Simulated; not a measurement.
# Mn2Ga4O10, r2SCAN: a self-consistent calculation at fixed positions

Program: an electronic-structure code (development build), plane waves with its own PAW datasets. The cell is a known structure type with other elements put in, at an estimated volume. It was generated, and needn't be a real material.

## Input

Lengths are in Å, energies in eV and positions fractional. Keys for the starting density, mixing and convergence are left out.

```yaml
crystal:
  lattice:
    - [3.223031, 4.154005, 0.0]
    - [3.223031, -4.154005, 0.0]
    - [2.774739, 0.0, -6.100172]
  atoms:
    - { symbol: Mn, position: [0.3205, 0.6795, 0.75] }
    - { symbol: Mn, position: [0.6795, 0.3205, 0.25] }
    - { symbol: Ga, position: [0.0, 0.0, 0.0] }
    - { symbol: Ga, position: [0.0, 0.0, 0.5] }
    - { symbol: Ga, position: [0.3234, 0.6766, 0.25] }
    - { symbol: Ga, position: [0.6766, 0.3234, 0.75] }
    - { symbol: O, position: [0.0649, 0.9351, 0.75] }
    - { symbol: O, position: [0.9351, 0.0649, 0.25] }
    - { symbol: O, position: [0.3539, 0.2503, 0.9087] }
    - { symbol: O, position: [0.7497, 0.6461, 0.5913] }
    - { symbol: O, position: [0.6461, 0.7497, 0.0913] }
    - { symbol: O, position: [0.2503, 0.3539, 0.4087] }
    - { symbol: O, position: [0.2995, 0.8843, 0.3982] }
    - { symbol: O, position: [0.1157, 0.7005, 0.1018] }
    - { symbol: O, position: [0.7005, 0.1157, 0.6018] }
    - { symbol: O, position: [0.8843, 0.2995, 0.8982] }
kpoints:
  mp_grid: { grid: [4, 4, 3], shift: [0.0, 0.0, 0.5] }
magnetization:
  spin_polarized: false
scf:
  occupations: { method: fermi_dirac }
  lower_state_search: "off"
hamiltonian:
  pseudopotentials: { kind: paw }
  xc: r2scan
basis:
  ecutwfc: 500
```

## Result

- Free energy: -28641.2418 eV per cell, -1790.0776 eV per atom (its zero depends on the PAW datasets)
- Energy extrapolated to zero smearing: -28641.0837 eV per cell
- Valence electrons: 142
- k-points at the start of the run: 17
- Spin: not polarised

Electrons near each atom are the smooth valence density's integral over a sphere (radii in Å: Mn 1.40, Ga 1.40, O 0.95). The spheres may overlap, only waves up to 11 Å⁻¹ are summed, and the values aren't ionic charges.

| Atom | Electrons |
|---|---|
| Mn 1 | 13.80 |
| Mn 2 | 13.80 |
| Ga 3 | 14.76 |
| Ga 4 | 14.76 |
| Ga 5 | 15.85 |
| Ga 6 | 15.85 |
| O 7 | 5.81 |
| O 8 | 5.81 |
| O 9 | 5.86 |
| O 10 | 5.86 |
| O 11 | 5.86 |
| O 12 | 5.86 |
| O 13 | 5.85 |
| O 14 | 5.85 |
| O 15 | 5.85 |
| O 16 | 5.85 |

Long-wave Fourier components of the smooth valence density, as its integral over the cell times exp(-iG·r), in electrons:

| h k l | d, Å | Re | Im |
|---|---|---|---|
| 0 1 0 | 4.793 | 9.44 | 0.00 |
| 1 0 0 | 4.793 | 9.44 | 0.00 |
| 0 1 1 | 4.599 | 0.56 | 0.00 |
| 1 0 1 | 4.599 | -0.56 | 0.00 |
| 1 -1 0 | 4.154 | -0.92 | 0.00 |
| 1 -1 1 | 3.433 | 6.00 | 0.00 |
| 1 -1 -1 | 3.433 | -6.00 | 0.00 |
| 0 1 -1 | 3.270 | -7.20 | 0.00 |
| 1 0 -1 | 3.270 | 7.20 | 0.00 |
| 0 1 2 | 3.090 | 43.3 | 0.00 |
| 1 0 2 | 3.090 | 43.3 | 0.00 |
| 0 0 2 | 3.050 | -16.9 | 0.00 |
| 1 1 0 | 2.934 | 57.6 | 0.00 |
| 1 1 2 | 2.761 | -25.9 | 0.00 |

This state isn't known to be the ground state.
